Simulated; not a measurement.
# Eu6P8, a composed functional: a self-consistent calculation at fixed positions

Program: an electronic-structure code (development build), plane waves with its own PAW datasets. The cell is strained, with displaced atoms. It was generated, and needn't be a real material.

## Input

Lengths are in Å, energies in eV and positions fractional. Keys for the starting density, mixing and convergence are left out.

```yaml
crystal:
  lattice:
    - [-7.250365, -0.011095, 2.924929]
    - [-0.132441, 0.178279, 5.525563]
    - [0.055666, 8.7664, 3.028197]
  atoms:
    - { symbol: Eu, position: [0.507023, 0.155175, 0.159954] }
    - { symbol: Eu, position: [0.507167, 0.825132, 0.834812] }
    - { symbol: Eu, position: [0.986576, 0.908535, 0.668954] }
    - { symbol: Eu, position: [0.004157, 0.569912, 0.330343] }
    - { symbol: P, position: [0.830918, 0.84956, 0.99346] }
    - { symbol: P, position: [0.1603, 0.695625, 0.999132] }
    - { symbol: P, position: [0.664364, 0.927604, 0.493696] }
    - { symbol: P, position: [0.330579, 0.092244, 0.498649] }
    - { symbol: P, position: [0.320834, 0.422025, 0.843089] }
    - { symbol: P, position: [0.680688, 0.589949, 0.162127] }
    - { symbol: P, position: [0.189901, 0.983465, 0.353917] }
    - { symbol: P, position: [0.816457, 0.523644, 0.649349] }
    - { symbol: Eu, position: [0.002425, 0.24138, 0.006798] }
    - { symbol: Eu, position: [0.501402, 0.498203, 0.498972] }
kpoints:
  mp_grid: { grid: [3, 4, 2], shift: [0.5, 0.0, 0.5] }
magnetization:
  spin_polarized: false
scf:
  occupations: { method: fermi_dirac }
  lower_state_search: standard
hamiltonian:
  pseudopotentials: { kind: paw }
  xc: { exchange: r2scan, correlation: pbe }
basis:
  ecutwfc: 500
```

## Result

- Free energy: -58721.4709 eV per cell, -4194.3908 eV per atom (its zero depends on the PAW datasets)
- Energy extrapolated to zero smearing: -58721.1260 eV per cell
- Valence electrons: 142
- k-points at the start of the run: 12
- Spin: not polarised

Electrons near each atom are the smooth valence density's integral over a sphere (radii in Å: Eu 1.40, P 1.39). The spheres may overlap, only waves up to 11 Å⁻¹ are summed, and the values aren't ionic charges.

| Atom | Electrons |
|---|---|
| Eu 1 | 14.69 |
| Eu 2 | 14.67 |
| Eu 3 | 14.68 |
| Eu 4 | 14.69 |
| P 5 | 4.68 |
| P 6 | 4.64 |
| P 7 | 4.81 |
| P 8 | 4.73 |
| P 9 | 4.53 |
| P 10 | 4.60 |
| P 11 | 4.68 |
| P 12 | 4.73 |
| Eu 13 | 14.71 |
| Eu 14 | 14.72 |

Long-wave Fourier components of the smooth valence density, as its integral over the cell times exp(-iG·r), in electrons:

| h k l | d, Å | Re | Im |
|---|---|---|---|
| 0 0 1 | 8.661 | 0.59 | -0.56 |
| 1 0 0 | 7.176 | -0.28 | 2.06 |
| 1 0 -1 | 5.610 | 5.07 | 0.59 |
| 1 0 1 | 5.445 | 2.64 | -0.41 |
| 1 1 1 | 5.077 | -1.89 | 6.75 |
| 0 1 1 | 4.955 | -5.60 | 0.25 |
| 1 1 0 | 4.940 | -7.25 | 0.71 |
| 0 1 0 | 4.774 | 0.81 | 6.88 |
| 0 0 2 | 4.331 | 8.33 | -0.62 |
| 1 1 2 | 3.976 | 27.9 | -24.7 |
| 0 1 2 | 3.946 | -23.5 | -27.9 |
| 1 1 -1 | 3.785 | -21.6 | -25.1 |
| 1 0 -2 | 3.758 | -11.1 | -0.17 |
| 0 1 -1 | 3.684 | 28.0 | -23.8 |

This state isn't known to be the ground state.
